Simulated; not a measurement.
# Ir4Lu4Ge4, PBE: a self-consistent calculation at fixed positions

Program: an electronic-structure code (development build), plane waves with its own PAW datasets. The cell is strained, with displaced atoms. It was generated, and needn't be a real material.

## Input

Lengths are in Å, energies in eV and positions fractional. Keys for the starting density, mixing and convergence are left out.

```yaml
crystal:
  lattice:
    - [6.485679, -0.10309, 0.167092]
    - [-0.06483, 4.191269, -0.041272]
    - [0.188676, -0.074106, 7.377106]
  atoms:
    - { symbol: Ir, position: [0.352532, 0.239522, 0.444015] }
    - { symbol: Ir, position: [0.176014, 0.763101, 0.928792] }
    - { symbol: Ir, position: [0.833807, 0.245805, 0.05036] }
    - { symbol: Ir, position: [0.682115, 0.782565, 0.566106] }
    - { symbol: Lu, position: [0.998031, 0.225533, 0.683897] }
    - { symbol: Lu, position: [0.505464, 0.766598, 0.200245] }
    - { symbol: Lu, position: [0.481121, 0.230694, 0.814863] }
    - { symbol: Lu, position: [0.014029, 0.762982, 0.314711] }
    - { symbol: Ge, position: [0.207723, 0.248421, 0.107429] }
    - { symbol: Ge, position: [0.285696, 0.757782, 0.621398] }
    - { symbol: Ge, position: [0.698051, 0.239046, 0.384802] }
    - { symbol: Ge, position: [0.776385, 0.766588, 0.892411] }
kpoints:
  mp_grid: { grid: [3, 4, 3], shift: [0.5, 0.0, 0.5] }
magnetization:
  spin_polarized: false
scf:
  occupations: { method: fermi_dirac }
  lower_state_search: "off"
hamiltonian:
  pseudopotentials: { kind: paw }
  xc: pbe
basis:
  ecutwfc: 420
```

## Result

- Free energy: -123859.5330 eV per cell, -10321.6277 eV per atom (its zero depends on the PAW datasets)
- Energy extrapolated to zero smearing: -123859.4690 eV per cell
- Valence electrons: 224
- k-points at the start of the run: 19
- Spin: not polarised

Electrons near each atom are the smooth valence density's integral over a sphere (radii in Å: Ir 1.40, Lu 1.40, Ge 1.40). The spheres may overlap, only waves up to 11 Å⁻¹ are summed, and the values aren't ionic charges.

| Atom | Electrons |
|---|---|
| Ir 1 | 16.36 |
| Ir 2 | 16.28 |
| Ir 3 | 16.27 |
| Ir 4 | 16.27 |
| Lu 5 | 23.13 |
| Lu 6 | 23.11 |
| Lu 7 | 23.15 |
| Lu 8 | 23.06 |
| Ge 9 | 13.52 |
| Ge 10 | 13.67 |
| Ge 11 | 13.78 |
| Ge 12 | 13.58 |

Long-wave Fourier components of the smooth valence density, as its integral over the cell times exp(-iG·r), in electrons:

| h k l | d, Å | Re | Im |
|---|---|---|---|
| 0 0 1 | 7.369 | -1.08 | 2.35 |
| 1 0 0 | 6.477 | -2.36 | -2.47 |
| 1 0 1 | 4.992 | 4.30 | 0.98 |
| 1 0 -1 | 4.747 | -0.27 | -2.80 |
| 0 1 0 | 4.189 | 16.8 | -0.14 |
| 0 0 2 | 3.684 | -14.3 | 3.60 |
| 0 1 -1 | 3.671 | -26.8 | -4.55 |
| 0 1 1 | 3.613 | 22.7 | 1.51 |
| 1 -1 0 | 3.568 | -0.29 | 0.27 |
| 1 1 0 | 3.470 | -1.29 | 3.33 |
| 1 0 2 | 3.275 | -7.31 | -0.87 |
| 1 -1 1 | 3.268 | -5.04 | 4.57 |
| 2 0 0 | 3.239 | 13.7 | -0.30 |
| 1 -1 -1 | 3.157 | -2.64 | -1.32 |

This state isn't known to be the ground state.
